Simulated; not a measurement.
# RhSe2, PBE with spin-orbit coupling: a self-consistent calculation at fixed positions

Program: an electronic-structure code (development build), plane waves with its own PAW datasets. The cell is a known structure type with other elements put in, at an estimated volume. It was generated, and needn't be a real material.

## Input

Lengths are in Å, energies in eV and positions fractional. Keys for the starting density, mixing and convergence are left out.

```yaml
crystal:
  lattice:
    - [3.64468133, 0.0, 0.0]
    - [-1.82234066, 3.1563873, 0.0]
    - [0.0, 0.0, 4.95418277]
  atoms:
    - { symbol: Rh, position: [0.0, 0.0, 0.0], spin: 1, spin_axis: [0.0, 0.0, 1.0] }
    - { symbol: Se, position: [0.33333, 0.66667, 0.25] }
    - { symbol: Se, position: [0.66667, 0.33333, 0.75] }
kpoints:
  mp_grid: { grid: [6, 6, 4], shift: [0.0, 0.0, 0.5] }
magnetization:
  noncollinear: true
  spin_orbit: true
scf:
  occupations: { method: gaussian, width: 0.2864 }
hamiltonian:
  pseudopotentials: { kind: paw_fr }
  xc: pbe
basis:
  ecutwfc: 420
```

## Result

- Free energy: -17344.2383 eV per cell, -5781.4128 eV per atom (its zero depends on the PAW datasets)
- Energy extrapolated to zero smearing: -17344.2026 eV per cell
- Valence electrons: 49
- k-points at the start of the run: 20
- Spin: spinor wavefunctions, with every site's spin moment under 0.01 μB

Electrons near each atom are the smooth valence density's integral over a sphere (radii in Å: Rh 1.40, Se 1.40). The spheres may overlap, only waves up to 11 Å⁻¹ are summed, and the values aren't ionic charges.

| Atom | Electrons |
|---|---|
| Rh 1 | 16.62 |
| Se 2 | 15.14 |
| Se 3 | 15.14 |

Long-wave Fourier components of the smooth valence density, as the integral over the cell of the density times exp(-iG·r), in electrons:

| h k l | d, Å | Re | Im |
|---|---|---|---|
| 0 0 1 | 4.954 | 14.1 | 0.00 |
| 0 1 0 | 3.156 | -0.02 | 0.00 |
| 1 0 0 | 3.156 | -0.02 | 0.00 |
| 1 -1 0 | 3.156 | -0.02 | 0.00 |
| 0 1 1 | 2.662 | 26.8 | 0.00 |
| 0 1 -1 | 2.662 | -7.72 | 0.00 |
| 1 0 1 | 2.662 | -7.72 | 0.00 |
| 1 0 -1 | 2.662 | 26.8 | 0.00 |
| 1 -1 1 | 2.662 | 26.8 | 0.00 |
| 1 -1 -1 | 2.662 | -7.72 | 0.00 |
| 0 0 2 | 2.477 | -9.99 | 0.00 |
| 0 1 2 | 1.949 | 13.9 | 0.00 |
| 0 1 -2 | 1.949 | 14.0 | 0.00 |
| 1 0 2 | 1.949 | 14.0 | 0.00 |

This state isn't known to be the ground state.
